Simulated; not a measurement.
# YbIn5Co, PBE +U: a self-consistent calculation at fixed positions

Program: an electronic-structure code (development build), plane waves with its own PAW datasets. The cell is strained, with displaced atoms. It was generated, and needn't be a real material.

## Input

Lengths are in Å, energies in eV and positions fractional. Keys for the starting density, mixing and convergence are left out.

```yaml
crystal:
  lattice:
    - [4.61182, 0.158924, 0.035989]
    - [0.158924, 4.42943, 0.133231]
    - [0.058676, 0.217219, 7.690614]
  atoms:
    - { symbol: Yb, position: [0.01232, 0.974743, 0.004846] }
    - { symbol: In, position: [0.447457, 0.50875, 0.996388] }
    - { symbol: In, position: [0.493504, 0.989874, 0.301521] }
    - { symbol: In, position: [0.99734, 0.484795, 0.31204] }
    - { symbol: In, position: [0.521341, 0.011112, 0.678593] }
    - { symbol: In, position: [0.973097, 0.471179, 0.706004] }
    - { symbol: Co, position: [0.022791, 0.037319, 0.52247] }
kpoints:
  mp_grid: { grid: [4, 4, 3], shift: [0.0, 0.5, 0.0] }
magnetization:
  spin_polarized: true
scf:
  occupations: { method: fermi_dirac }
hamiltonian:
  pseudopotentials: { kind: paw }
  xc: pbe
  hubbard:
    projectors: all-electron-ortho-atomic
    sites: [{ species: Yb, l: f, u_eff: 2.95 }]
basis:
  ecutwfc: 420
```

## Result

- Free energy: -46910.7456 eV per cell, -6701.5351 eV per atom (its zero depends on the PAW datasets)
- Energy extrapolated to zero smearing: -46910.6859 eV per cell
- Valence electrons: 106
- k-points at the start of the run: 24
- Spin: collinear, with every site's spin moment under 0.01 μB

Electrons near each atom are the smooth valence density's integral over a sphere (radii in Å: Yb 1.40, In 1.40, Co 1.39). The spheres may overlap, only waves up to 11 Å⁻¹ are summed, and the values aren't ionic charges.

| Atom | Electrons |
|---|---|
| Yb 1 | 22.19 |
| In 2 | 11.53 |
| In 3 | 11.49 |
| In 4 | 11.55 |
| In 5 | 11.57 |
| In 6 | 11.59 |
| Co 7 | 16.74 |

Eigenvalues of the Hubbard occupation matrices (spin up; spin down):

- Yb 1 4f: 0.98 0.98 0.98 0.99 0.99 0.99 0.99; 0.98 0.98 0.98 0.99 0.99 0.99 0.99

Long-wave Fourier components of the smooth valence density, as its integral over the cell times exp(-iG·r), in electrons:

| h k l | d, Å | Re | Im |
|---|---|---|---|
| 0 0 1 | 7.680 | 1.55 | 1.75 |
| 1 0 0 | 4.603 | 25.2 | -4.17 |
| 0 1 0 | 4.416 | 24.1 | -2.53 |
| 1 0 1 | 3.970 | -5.51 | -1.42 |
| 0 1 1 | 3.927 | -2.79 | 8.19 |
| 1 0 -1 | 3.927 | -0.50 | -5.29 |
| 0 0 2 | 3.840 | 14.2 | -4.68 |
| 0 1 -1 | 3.736 | -7.52 | 7.01 |
| 1 1 0 | 3.304 | 5.51 | -4.20 |
| 1 1 1 | 3.094 | 23.2 | 10.8 |
| 1 -1 0 | 3.081 | 5.18 | 1.56 |
| 0 1 2 | 2.984 | 19.8 | -5.73 |
| 1 1 -1 | 2.979 | 22.0 | 6.72 |
| 1 0 2 | 2.967 | 21.2 | -9.11 |

This state isn't known to be the ground state.
